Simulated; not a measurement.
# Ge4Zr2, r2SCAN: a self-consistent calculation at fixed positions

Program: an electronic-structure code (development build), plane waves with its own PAW datasets. The cell is strained, with displaced atoms. It was generated, and needn't be a real material.

## Input

Lengths are in Å, energies in eV and positions fractional. Keys for the starting density, mixing and convergence are left out.

```yaml
crystal:
  lattice:
    - [3.658801, -0.056254, 0.037432]
    - [1.940556, -7.808481, 0.061233]
    - [-0.037148, 0.021354, -3.759648]
  atoms:
    - { symbol: Ge, position: [0.781347, 0.495743, 0.736089] }
    - { symbol: Ge, position: [0.222929, 0.491833, 0.222784] }
    - { symbol: Zr, position: [0.13139, 0.792613, 0.735525] }
    - { symbol: Zr, position: [0.948042, 0.193783, 0.242698] }
    - { symbol: Ge, position: [0.440883, 0.109096, 0.783042] }
    - { symbol: Ge, position: [0.583552, 0.880229, 0.219306] }
kpoints:
  mp_grid: { grid: [5, 3, 5], shift: [0.5, 0.0, 0.5] }
magnetization:
  spin_polarized: false
scf:
  occupations: { method: fermi_dirac, width: 0.0189 }
  lower_state_search: "off"
hamiltonian:
  pseudopotentials: { kind: paw }
  xc: r2scan
basis:
  ecutwfc: 500
```

## Result

- Free energy: -25604.5588 eV per cell, -4267.4265 eV per atom (its zero depends on the PAW datasets)
- Energy extrapolated to zero smearing: -25604.5573 eV per cell
- Valence electrons: 80
- k-points at the start of the run: 38
- Spin: not polarised

Electrons near each atom are the smooth valence density's integral over a sphere (radii in Å: Ge 1.40, Zr 1.40). The spheres may overlap, only waves up to 11 Å⁻¹ are summed, and the values aren't ionic charges.

| Atom | Electrons |
|---|---|
| Ge 1 | 13.14 |
| Ge 2 | 13.15 |
| Zr 3 | 10.13 |
| Zr 4 | 10.19 |
| Ge 5 | 13.39 |
| Ge 6 | 13.36 |

Long-wave Fourier components of the smooth valence density, as the integral over the cell of the density times exp(-iG·r), in electrons:

| h k l | d, Å | Re | Im |
|---|---|---|---|
| 0 1 0 | 7.777 | 0.00 | -0.09 |
| 0 2 0 | 3.889 | 12.4 | 0.84 |
| 0 0 1 | 3.759 | 4.91 | 0.05 |
| 1 1 0 | 3.584 | -13.8 | -1.51 |
| 1 0 0 | 3.537 | -3.72 | -1.53 |
| 0 1 -1 | 3.399 | 1.87 | -0.69 |
| 0 1 1 | 3.370 | 2.61 | -1.20 |
| 1 2 0 | 3.031 | -11.0 | 1.08 |
| 1 -1 0 | 2.948 | -13.6 | 1.88 |
| 0 2 -1 | 2.717 | -10.7 | -1.23 |
| 0 2 1 | 2.688 | 13.6 | 0.44 |
| 1 1 -1 | 2.623 | -10.5 | 0.11 |
| 1 0 -1 | 2.598 | 1.52 | -0.04 |
| 0 3 0 | 2.592 | -35.1 | -4.04 |

This state isn't known to be the ground state.
